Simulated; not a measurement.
# TbSe2Bi, PBE +U with spin-orbit coupling: a self-consistent calculation at fixed positions

Program: an electronic-structure code (development build), plane waves with its own PAW datasets. The cell is a known structure type with other elements put in, then strained and with its atoms displaced. It was generated, and needn't be a real material.

## Input

Lengths are in Å, energies in eV and positions fractional. Keys for the starting density, mixing and convergence are left out.

```yaml
crystal:
  lattice:
    - [2.09763, 3.636804, -0.002789]
    - [-2.098334, 3.637211, -0.005585]
    - [-2.092875, 1.2035, 7.843572]
  atoms:
    - { symbol: Tb, position: [0.489218, 0.018345, 0.497444], spin: 6, spin_axis: [0.49963, 0.86624, -0.00066] }
    - { symbol: Se, position: [0.241084, 0.527861, 0.699819] }
    - { symbol: Se, position: [0.744137, 0.42902, 0.29989] }
    - { symbol: Bi, position: [0.986804, 0.030679, 0.001993] }
kpoints:
  mp_grid: { grid: [5, 5, 3], shift: [0.0, 0.0, 0.0] }
magnetization:
  noncollinear: true
  spin_orbit: true
scf:
  occupations: { method: methfessel_paxton, width: 0.1303 }
hamiltonian:
  pseudopotentials: { kind: paw_fr }
  xc: pbe
  hubbard:
    projectors: all-electron-ortho-atomic
    sites: [{ species: Tb, l: f, u_eff: 7.29 }]
basis:
  ecutwfc: 420
```

## Result

- Free energy: -33335.3327 eV per cell, -8333.8332 eV per atom (its zero depends on the PAW datasets)
- Energy extrapolated to zero smearing: -33335.3331 eV per cell
- Valence electrons: 66
- k-points at the start of the run: 75
- Spin: spinor wavefunctions
- Total spin moment of the cell: about (4.1, 3.2, 3.0) μB

Electrons near each atom are the smooth valence density's integral over a sphere (radii in Å: Tb 1.40, Se 1.40, Bi 1.40). The spheres may overlap, only waves up to 11 Å⁻¹ are summed, and the values aren't ionic charges. The spin moments are the program's own, under a smooth weight round each atom that overlaps its neighbours', so an atom can show some of a neighbour's spin and they needn't add up to the total.

| Atom | Electrons | Spin moment (x, y, z), μB |
|---|---|---|
| Tb 1 | 16.65 | 3.92, 3.08, 2.84 |
| Se 2 | 15.06 | -0.01, -0.01, -0.01 |
| Se 3 | 15.10 | -0.01, -0.01, -0.01 |
| Bi 4 | 12.70 | 0.01, 0.01, 0.01 |

Eigenvalues of the Hubbard occupation matrices (spin and orbital together):

- Tb 1 4f: 0.00 0.00 0.00 0.01 0.01 0.01 1.00 1.00 1.00 1.00 1.00 1.00 1.00 1.00

Long-wave Fourier components of the smooth valence density, as its integral over the cell times exp(-iG·r), in electrons:

| h k l | d, Å | Re | Im |
|---|---|---|---|
| 0 0 1 | 7.846 | -13.1 | -0.44 |
| 0 0 2 | 3.923 | 3.22 | 0.14 |
| 1 1 0 | 3.596 | 3.47 | 0.92 |
| 1 0 0 | 3.592 | -3.35 | -0.09 |
| 0 1 1 | 3.591 | -3.62 | -0.58 |
| 0 1 0 | 3.475 | -1.01 | -6.29 |
| 1 1 1 | 3.473 | -1.82 | -5.87 |
| 1 0 -1 | 3.473 | -1.04 | 0.48 |
| 1 1 -1 | 3.097 | 37.6 | 1.74 |
| 1 0 1 | 3.092 | 40.9 | 2.55 |
| 0 1 2 | 3.089 | 40.6 | 0.17 |
| 0 1 -1 | 2.880 | 8.79 | 1.80 |
| 1 0 -2 | 2.877 | 8.79 | 0.96 |
| 1 1 2 | 2.875 | 3.15 | 0.44 |

This state isn't known to be the ground state. An open f shell has many self-consistent states, and a run often ends in a higher one.
